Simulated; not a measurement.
# Hf9Zn3N3, a composed functional: a self-consistent calculation at fixed positions

Program: an electronic-structure code (development build), plane waves with its own PAW datasets. The cell is a slab in vacuum. It was generated, and needn't be a real material.

## Input

Lengths are in Å, energies in eV and positions fractional. Keys for the starting density, mixing and convergence are left out.

```yaml
crystal:
  lattice:
    - [4.412121, 0.0, 0.0]
    - [0.052162, 4.367763, 0.0]
    - [0.0, 0.0, 20.353556]
  atoms:
    - { symbol: Hf, position: [0.498781, 0.476291, 0.056433] }
    - { symbol: Hf, position: [0.531349, 0.487381, 0.264868] }
    - { symbol: Hf, position: [0.53813, 0.481125, 0.484396] }
    - { symbol: Hf, position: [0.99893, 0.48219, 0.162516] }
    - { symbol: Hf, position: [0.025062, 0.435006, 0.378819] }
    - { symbol: Hf, position: [0.047862, 0.493236, 0.587722] }
    - { symbol: Hf, position: [0.521963, 0.026199, 0.157502] }
    - { symbol: Hf, position: [0.529654, 0.017021, 0.370599] }
    - { symbol: Hf, position: [0.520916, 0.960845, 0.586358] }
    - { symbol: Zn, position: [0.991921, 0.014162, 0.060646] }
    - { symbol: Zn, position: [0.008222, 0.002251, 0.269004] }
    - { symbol: Zn, position: [0.010121, 0.999207, 0.478295] }
    - { symbol: "N", position: [0.495434, 0.504527, 0.156537] }
    - { symbol: "N", position: [0.527848, 0.465571, 0.372679] }
    - { symbol: "N", position: [0.527051, 0.497087, 0.593384] }
kpoints:
  mp_grid: { grid: [4, 4, 1], shift: [0.0, 0.0, 0.0] }
magnetization:
  spin_polarized: false
scf:
  occupations: { method: fermi_dirac }
  lower_state_search: "off"
hamiltonian:
  pseudopotentials: { kind: paw }
  xc:
    exchange: { pbe: { weight: 1.0, kappa: 0.644, mu: 0.1772 } }
    correlation: { pbe: { weight: 1.0, beta: 0.0702 } }
basis:
  ecutwfc: 420
```

## Result

- Free energy: -151943.5978 eV per cell, -10129.5732 eV per atom (its zero depends on the PAW datasets)
- Energy extrapolated to zero smearing: -151943.4514 eV per cell
- Valence electrons: 285
- k-points at the start of the run: 10
- Spin: not polarised

Electrons near each atom are the smooth valence density's integral over a sphere (radii in Å: Hf 1.40, Zn 1.40, N 1.02). The spheres may overlap, only waves up to 11 Å⁻¹ are summed, and the values aren't ionic charges.

| Atom | Electrons |
|---|---|
| Hf 1 | 24.06 |
| Hf 2 | 24.20 |
| Hf 3 | 24.19 |
| Hf 4 | 24.22 |
| Hf 5 | 24.21 |
| Hf 6 | 24.09 |
| Hf 7 | 24.29 |
| Hf 8 | 24.37 |
| Hf 9 | 24.18 |
| Zn 10 | 11.25 |
| Zn 11 | 11.35 |
| Zn 12 | 11.36 |
| N 13 | 5.18 |
| N 14 | 5.15 |
| N 15 | 5.04 |

Long-wave Fourier components of the smooth valence density, as its integral over the cell times exp(-iG·r), in electrons:

| h k l | d, Å | Re | Im |
|---|---|---|---|
| 0 0 1 | 20.354 | -63.6 | -113 |
| 0 0 2 | 10.177 | 28.5 | -52.6 |
| 0 0 3 | 6.785 | -16.8 | -0.31 |
| 0 0 4 | 5.088 | -45.3 | -34.2 |
| 1 0 0 | 4.412 | -45.0 | 9.88 |
| 0 1 0 | 4.368 | -44.0 | -21.4 |
| 1 0 1 | 4.312 | 13.4 | 17.7 |
| 1 0 -1 | 4.312 | -4.78 | -20.0 |
| 0 1 1 | 4.271 | -12.4 | 17.7 |
| 0 1 -1 | 4.271 | 24.4 | -16.8 |
| 0 0 5 | 4.071 | 38.3 | 20.5 |
| 1 0 2 | 4.048 | -10.1 | 6.56 |
| 1 0 -2 | 4.048 | -5.59 | -10.2 |
| 0 1 2 | 4.014 | -0.82 | 9.51 |

This state isn't known to be the ground state.
